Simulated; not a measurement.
# NaMgF2, PBE: a self-consistent calculation at fixed positions

Program: an electronic-structure code (development build), plane waves with its own PAW datasets. The cell is a known structure type with other elements put in, then strained and with its atoms displaced. It was generated, and needn't be a real material.

## Input

Lengths are in Å, energies in eV and positions fractional. Keys for the starting density, mixing and convergence are left out.

```yaml
crystal:
  lattice:
    - [1.558559, 2.654036, 0.036587]
    - [-1.471212, 2.603607, 0.031482]
    - [-0.019694, -1.680015, 5.849523]
  atoms:
    - { symbol: Na, position: [0.01964, 0.989897, 0.005194] }
    - { symbol: Mg, position: [0.501409, 0.497729, 0.498776] }
    - { symbol: F, position: [0.227989, 0.234394, 0.682526] }
    - { symbol: F, position: [0.773545, 0.772443, 0.317569] }
kpoints:
  mp_grid: { grid: [7, 7, 3], shift: [0.5, 0.0, 0.5] }
magnetization:
  spin_polarized: false
scf:
  occupations: { method: fermi_dirac }
  lower_state_search: "off"
hamiltonian:
  pseudopotentials: { kind: paw }
  xc: pbe
basis:
  ecutwfc: 420
```

## Result

- Free energy: -5030.0954 eV per cell, -1257.5238 eV per atom (its zero depends on the PAW datasets)
- Energy extrapolated to zero smearing: -5030.0861 eV per cell
- Valence electrons: 33
- k-points at the start of the run: 74
- Spin: not polarised

Electrons near each atom are the smooth valence density's integral over a sphere (radii in Å: Na 1.40, Mg 1.40, F 0.96). The spheres may overlap, only waves up to 11 Å⁻¹ are summed, and the values aren't ionic charges.

| Atom | Electrons |
|---|---|
| Na 1 | 8.43 |
| Mg 2 | 9.69 |
| F 3 | 6.76 |
| F 4 | 6.76 |

Long-wave Fourier components of the smooth valence density, as its integral over the cell times exp(-iG·r), in electrons:

| h k l | d, Å | Re | Im |
|---|---|---|---|
| 0 0 1 | 5.871 | -6.05 | -0.33 |
| 0 0 2 | 2.935 | 6.52 | -0.32 |
| 1 0 0 | 2.638 | 0.97 | -0.72 |
| 1 1 -1 | 2.589 | 1.20 | -0.19 |
| 0 1 0 | 2.563 | 0.76 | 0.27 |
| 1 0 -1 | 2.538 | 3.18 | -0.62 |
| 1 1 0 | 2.535 | 3.15 | -0.08 |
| 0 1 -1 | 2.475 | 3.27 | 0.82 |
| 1 0 1 | 2.294 | 19.7 | -0.95 |
| 0 1 1 | 2.240 | 19.5 | 0.14 |
| 1 1 -2 | 2.231 | 19.3 | -0.22 |
| 1 1 1 | 2.132 | 4.99 | -0.74 |
| 1 0 -2 | 2.109 | 5.06 | -0.20 |
| 0 1 -2 | 2.075 | 5.07 | 0.59 |

This state isn't known to be the ground state.
